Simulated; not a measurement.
# Ir6Hf2B8, PBE: a self-consistent calculation at fixed positions

Program: an electronic-structure code (development build), plane waves with its own PAW datasets. The cell is strained, with displaced atoms. It was generated, and needn't be a real material.

## Input

Lengths are in Å, energies in eV and positions fractional. Keys for the starting density, mixing and convergence are left out.

```yaml
crystal:
  lattice:
    - [7.455118, 0.158032, -0.092528]
    - [-3.590699, 6.398504, 0.002646]
    - [-0.042746, -0.023268, 3.332398]
  atoms:
    - { symbol: Ir, position: [0.07275, 0.327252, 0.237759] }
    - { symbol: Ir, position: [0.759027, 0.097574, 0.784637] }
    - { symbol: Ir, position: [0.660874, 0.777454, 0.233363] }
    - { symbol: Ir, position: [0.919797, 0.629489, 0.762853] }
    - { symbol: Ir, position: [0.27395, 0.943547, 0.256996] }
    - { symbol: Ir, position: [0.309502, 0.231198, 0.77762] }
    - { symbol: Hf, position: [0.326868, 0.701645, 0.740555] }
    - { symbol: Hf, position: [0.65872, 0.364576, 0.257299] }
    - { symbol: B, position: [0.011173, 0.004974, 0.000594] }
    - { symbol: B, position: [0.990919, 0.999017, 0.455354] }
    - { symbol: B, position: [0.434435, 0.457695, 0.226751] }
    - { symbol: B, position: [0.98643, 0.415434, 0.797421] }
    - { symbol: B, position: [0.557254, 0.949844, 0.238838] }
    - { symbol: B, position: [0.593688, 0.569072, 0.784135] }
    - { symbol: B, position: [0.049295, 0.632745, 0.233398] }
    - { symbol: B, position: [0.465654, 0.064492, 0.760813] }
kpoints:
  mp_grid: { grid: [3, 3, 5], shift: [0.0, 0.0, 0.0] }
magnetization:
  spin_polarized: false
scf:
  occupations: { method: fermi_dirac }
  lower_state_search: "off"
hamiltonian:
  pseudopotentials: { kind: paw }
  xc: pbe
basis:
  ecutwfc: 420
```

## Result

- Free energy: -104300.8392 eV per cell, -6518.8024 eV per atom (its zero depends on the PAW datasets)
- Energy extrapolated to zero smearing: -104300.7576 eV per cell
- Valence electrons: 178
- k-points at the start of the run: 23
- Spin: not polarised

Electrons near each atom are the smooth valence density's integral over a sphere (radii in Å: Ir 1.40, Hf 1.40, B 1.15). The spheres may overlap, only waves up to 11 Å⁻¹ are summed, and the values aren't ionic charges.

| Atom | Electrons |
|---|---|
| Ir 1 | 16.74 |
| Ir 2 | 16.69 |
| Ir 3 | 16.94 |
| Ir 4 | 17.12 |
| Ir 5 | 16.90 |
| Ir 6 | 16.68 |
| Hf 7 | 24.54 |
| Hf 8 | 24.64 |
| B 9 | 3.45 |
| B 10 | 3.36 |
| B 11 | 3.43 |
| B 12 | 4.21 |
| B 13 | 4.11 |
| B 14 | 3.36 |
| B 15 | 3.94 |
| B 16 | 3.67 |

Long-wave Fourier components of the smooth valence density, as its integral over the cell times exp(-iG·r), in electrons:

| h k l | d, Å | Re | Im |
|---|---|---|---|
| 1 0 0 | 6.577 | -11.2 | -1.40 |
| 0 1 0 | 6.473 | -8.03 | -0.47 |
| 1 -1 0 | 6.342 | -16.5 | -2.99 |
| 1 1 0 | 3.804 | 5.33 | -13.2 |
| 2 -1 0 | 3.724 | 4.60 | 8.32 |
| 1 -2 0 | 3.667 | 14.5 | 21.1 |
| 0 0 1 | 3.331 | 6.32 | -0.98 |
| 2 0 0 | 3.288 | -29.0 | -0.43 |
| 0 2 0 | 3.236 | -24.3 | 3.09 |
| 2 -2 0 | 3.171 | -29.9 | -2.77 |
| 1 0 -1 | 3.007 | -16.4 | -2.51 |
| 0 1 -1 | 2.978 | 16.2 | -4.24 |
| 1 -1 -1 | 2.967 | 16.3 | 11.3 |
| 0 1 1 | 2.947 | -14.3 | -1.05 |

This state isn't known to be the ground state.
